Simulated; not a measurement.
# YbIn3, PBE: a self-consistent calculation at fixed positions

Program: an electronic-structure code (development build), plane waves with its own PAW datasets. The cell is strained, with displaced atoms. It was generated, and needn't be a real material.

## Input

Lengths are in Å, energies in eV and positions fractional. Keys for the starting density, mixing and convergence are left out.

```yaml
crystal:
  lattice:
    - [4.420739, -0.014025, -0.020234]
    - [-0.014025, 4.470217, 0.016355]
    - [-0.020234, 0.016355, 4.523987]
  atoms:
    - { symbol: Yb, position: [0.013092, 0.988722, 0.991878] }
    - { symbol: In, position: [0.984496, 0.497264, 0.514694] }
    - { symbol: In, position: [0.502285, 0.020784, 0.48918] }
    - { symbol: In, position: [0.55214, 0.534014, 0.967146] }
kpoints:
  mp_grid: { grid: [4, 4, 4], shift: [0.5, 0.5, 0.5] }
magnetization:
  spin_polarized: false
scf:
  occupations: { method: fermi_dirac }
hamiltonian:
  pseudopotentials: { kind: paw }
  xc: pbe
basis:
  ecutwfc: 420
```

## Result

- Free energy: -30589.4351 eV per cell, -7647.3588 eV per atom (its zero depends on the PAW datasets)
- Energy extrapolated to zero smearing: -30589.3880 eV per cell
- Valence electrons: 63
- k-points at the start of the run: 32
- Spin: not polarised

Electrons near each atom are the smooth valence density's integral over a sphere (radii in Å: Yb 1.40, In 1.40). The spheres may overlap, only waves up to 11 Å⁻¹ are summed, and the values aren't ionic charges.

| Atom | Electrons |
|---|---|
| Yb 1 | 22.20 |
| In 2 | 11.59 |
| In 3 | 11.57 |
| In 4 | 11.60 |

Long-wave Fourier components of the smooth valence density, as the integral over the cell of the density times exp(-iG·r), in electrons:

| h k l | d, Å | Re | Im |
|---|---|---|---|
| 0 0 1 | 4.524 | 9.75 | 3.29 |
| 0 1 0 | 4.470 | 9.99 | 2.06 |
| 1 0 0 | 4.420 | 10.3 | 2.65 |
| 0 1 1 | 3.191 | 8.87 | 2.05 |
| 1 0 -1 | 3.176 | 10.1 | -0.35 |
| 0 1 -1 | 3.168 | 9.78 | 6.02 |
| 1 -1 0 | 3.153 | 8.80 | -5.03 |
| 1 0 1 | 3.147 | 9.00 | 0.84 |
| 1 1 0 | 3.133 | 7.95 | -3.99 |
| 1 -1 -1 | 2.601 | 33.8 | -3.64 |
| 1 1 -1 | 2.577 | 32.2 | -5.37 |
| 1 1 1 | 2.574 | 33.9 | -1.90 |
| 1 -1 1 | 2.573 | 34.0 | 0.20 |
| 0 0 2 | 2.262 | 29.4 | 3.35 |

This state isn't known to be the ground state.
